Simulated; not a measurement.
# HgSnCu2S4, revPBE: a self-consistent calculation at fixed positions

Program: an electronic-structure code (development build), plane waves with its own PAW datasets. The cell matches entry 2312276 of the Crystallography Open Database, at 1.026 times its volume per atom.

## Input

Lengths are in Å, energies in eV and positions fractional. Keys for the starting density, mixing and convergence are left out.

```yaml
crystal:
  lattice:
    - [0.0, 5.628462, 0.0]
    - [5.628462, 0.0, 0.0]
    - [2.814231, 2.814231, -5.477355]
  atoms:
    - { symbol: Hg, position: [0.0, 0.0, 0.0] }
    - { symbol: Sn, position: [0.5, 0.5, 0.0] }
    - { symbol: Cu, position: [0.25, 0.75, 0.5] }
    - { symbol: Cu, position: [0.75, 0.25, 0.5] }
    - { symbol: S, position: [0.60342, 0.60342, 0.27356] }
    - { symbol: S, position: [0.39658, 0.87698, 0.72644] }
    - { symbol: S, position: [0.12302, 0.12302, 0.27356] }
    - { symbol: S, position: [0.87698, 0.39658, 0.72644] }
kpoints:
  mp_grid: { grid: [4, 4, 4], shift: [0.0, 0.0, 0.5] }
magnetization:
  spin_polarized: false
scf:
  occupations: { method: gaussian, width: 0.0633 }
  lower_state_search: "off"
hamiltonian:
  pseudopotentials: { kind: paw }
  xc: revpbe
basis:
  ecutwfc: 420
```

## Result

- Free energy: -36732.3802 eV per cell, -4591.5475 eV per atom (its zero depends on the PAW datasets)
- Energy extrapolated to zero smearing: -36732.3802 eV per cell
- Valence electrons: 96
- k-points at the start of the run: 11
- Spin: not polarised

Electrons near each atom are the smooth valence density's integral over a sphere (radii in Å: Hg 1.40, Sn 1.40, Cu 1.40, S 1.32). The spheres may overlap, only waves up to 11 Å⁻¹ are summed, and the values aren't ionic charges.

| Atom | Electrons |
|---|---|
| Hg 1 | 18.59 |
| Sn 2 | 12.33 |
| Cu 3 | 18.61 |
| Cu 4 | 18.61 |
| S 5 | 5.42 |
| S 6 | 5.42 |
| S 7 | 5.42 |
| S 8 | 5.42 |

Long-wave Fourier components of the smooth valence density, as its integral over the cell times exp(-iG·r), in electrons:

| h k l | d, Å | Re | Im |
|---|---|---|---|
| 0 0 1 | 5.477 | -8.99 | 0.00 |
| 0 1 0 | 5.006 | 4.84 | 0.00 |
| 0 1 1 | 5.006 | 4.84 | 0.00 |
| 1 0 0 | 5.006 | 4.84 | 0.00 |
| 1 0 1 | 5.006 | 4.84 | 0.00 |
| 1 1 1 | 3.980 | -7.45 | 0.00 |
| 1 -1 0 | 3.980 | -7.45 | 0.00 |
| 1 1 0 | 3.220 | 51.8 | -11.6 |
| 1 1 2 | 3.220 | 51.8 | 11.6 |
| 1 -1 1 | 3.220 | 51.8 | -11.6 |
| 1 -1 -1 | 3.220 | 51.8 | 11.6 |
| 0 1 2 | 3.063 | 5.10 | 0.00 |
| 0 1 -1 | 3.063 | 5.10 | 0.00 |
| 1 0 2 | 3.063 | 5.10 | 0.00 |

This state isn't known to be the ground state.
